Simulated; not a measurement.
# AuOK2Rb, LDA: a self-consistent calculation at fixed positions

Program: an electronic-structure code (development build), plane waves with its own PAW datasets. The cell is a crystal's, with a point defect. It was generated, and needn't be a real material.

## Input

Lengths are in Å, energies in eV and positions fractional. Keys for the starting density, mixing and convergence are left out.

```yaml
crystal:
  lattice:
    - [5.351534, -0.109269, -0.030544]
    - [-0.109269, 5.4578, -0.118257]
    - [-0.030544, -0.118257, 5.361932]
  atoms:
    - { symbol: Au, position: [0.020351, 0.005069, 0.004467] }
    - { symbol: O, position: [0.502674, 0.495217, 0.499554] }
    - { symbol: K, position: [0.488305, 0.498557, 0.990523] }
    - { symbol: K, position: [0.001271, 0.518917, 0.498976] }
    - { symbol: Rb, position: [0.484183, 0.991574, 0.515679] }
kpoints:
  mp_grid: { grid: [4, 4, 4], shift: [0.0, 0.0, 0.0] }
magnetization:
  spin_polarized: false
scf:
  occupations: { method: methfessel_paxton, width: 0.0108 }
  lower_state_search: "off"
hamiltonian:
  pseudopotentials: { kind: paw }
  xc: lda
basis:
  ecutwfc: 420
```

## Result

- Free energy: -19584.1382 eV per cell, -3916.8276 eV per atom (its zero depends on the PAW datasets)
- Energy extrapolated to zero smearing: -19584.1382 eV per cell
- Valence electrons: 52
- k-points at the start of the run: 36
- Spin: not polarised

Electrons near each atom are the smooth valence density's integral over a sphere (radii in Å: Au 1.40, O 0.95, K 1.40, Rb 1.40). The spheres may overlap, only waves up to 11 Å⁻¹ are summed, and the values aren't ionic charges.

| Atom | Electrons |
|---|---|
| Au 1 | 17.74 |
| O 2 | 5.48 |
| K 3 | 7.85 |
| K 4 | 7.85 |
| Rb 5 | 7.48 |

Long-wave Fourier components of the smooth valence density, as its integral over the cell times exp(-iG·r), in electrons:

| h k l | d, Å | Re | Im |
|---|---|---|---|
| 0 1 0 | 5.450 | 2.86 | 0.45 |
| 0 0 1 | 5.358 | 3.61 | 0.57 |
| 1 0 0 | 5.348 | 3.51 | -3.25 |
| 0 1 -1 | 3.908 | 14.2 | -1.20 |
| 1 -1 0 | 3.898 | 14.1 | -2.18 |
| 1 0 -1 | 3.809 | 12.5 | -0.46 |
| 1 0 1 | 3.761 | 12.5 | -3.02 |
| 1 1 0 | 3.742 | 13.8 | -1.69 |
| 0 1 1 | 3.739 | 13.8 | -1.48 |
| 1 -1 1 | 3.186 | 22.6 | -0.28 |
| 1 1 -1 | 3.126 | 22.1 | -1.13 |
| 1 -1 -1 | 3.119 | 22.2 | 0.61 |
| 1 1 1 | 3.013 | 21.3 | -1.95 |
| 0 2 0 | 2.725 | 27.6 | -1.05 |

This state isn't known to be the ground state.
